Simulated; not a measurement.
# O3PbTi, a composed functional: a self-consistent calculation at fixed positions

Program: an electronic-structure code (development build), plane waves with its own PAW datasets. The cell matches entry 1521255 of the Crystallography Open Database, at 1.000 times its volume per atom.

## Input

Lengths are in Å, energies in eV and positions fractional. Keys for the starting density, mixing and convergence are left out.

```yaml
crystal:
  lattice:
    - [3.9039, 0.0, 0.0]
    - [0.0, 3.9039, 0.0]
    - [0.0, 0.0, 4.1348]
  atoms:
    - { symbol: O, position: [0.5, 0.0, 0.613] }
    - { symbol: O, position: [0.0, 0.5, 0.613] }
    - { symbol: O, position: [0.5, 0.5, 0.1339] }
    - { symbol: Pb, position: [0.0, 0.0, 0.0] }
    - { symbol: Ti, position: [0.5, 0.5, 0.5281], spin: 1.0 }
kpoints:
  mp_grid: { grid: [3, 3, 3], shift: [0, 0, 0] }
magnetization:
  spin_polarized: true
scf:
  occupations: { method: cold, width: 0.0447 }
hamiltonian:
  pseudopotentials: { kind: paw }
  xc:
    exchange: pbe
    correlation: pbe
    exx: { coeff: 0.259, omega: 0.157 }
basis:
  ecutwfc: 420
```

## Result

The hybrid ran on the mesh above. Its free energy and density were then corrected to a 5×5×4 mesh, by adding the change that a PBE run showed between the two meshes.

- Free energy: -16114.8436 eV per cell, -3222.9687 eV per atom (its zero depends on the PAW datasets)
- Valence electrons: 44
- k-points at the start of the run: 6
- Spin: collinear, with every site's spin moment under 0.01 μB

Electrons near each atom are the smooth valence density's integral over a sphere (radii in Å: O 0.95, Pb 1.40, Ti 1.40). The spheres may overlap, only waves up to 11 Å⁻¹ are summed, and the values aren't ionic charges.

| Atom | Electrons |
|---|---|
| O 1 | 5.76 |
| O 2 | 5.76 |
| O 3 | 5.85 |
| Pb 4 | 11.80 |
| Ti 5 | 12.46 |

Long-wave Fourier components of the smooth valence density, as its integral over the cell times exp(-iG·r), in electrons:

| h k l | d, Å | Re | Im |
|---|---|---|---|
| 0 0 1 | 4.135 | -3.50 | 4.42 |
| 0 1 0 | 3.904 | -4.31 | 0.00 |
| 1 0 0 | 3.904 | -4.31 | 0.00 |
| 0 1 1 | 2.839 | 10.9 | 2.04 |
| 0 1 -1 | 2.839 | 10.9 | -2.04 |
| 1 0 1 | 2.839 | 10.9 | 2.04 |
| 1 0 -1 | 2.839 | 10.9 | -2.04 |
| 1 1 0 | 2.760 | 9.17 | 0.00 |
| 1 -1 0 | 2.760 | 9.17 | 0.00 |
| 1 1 1 | 2.296 | 7.78 | -6.52 |
| 1 1 -1 | 2.296 | 7.78 | 6.52 |
| 1 -1 1 | 2.296 | 7.78 | -6.52 |
| 1 -1 -1 | 2.296 | 7.78 | 6.52 |
| 0 0 2 | 2.067 | 9.73 | -11.2 |

This state isn't known to be the ground state.
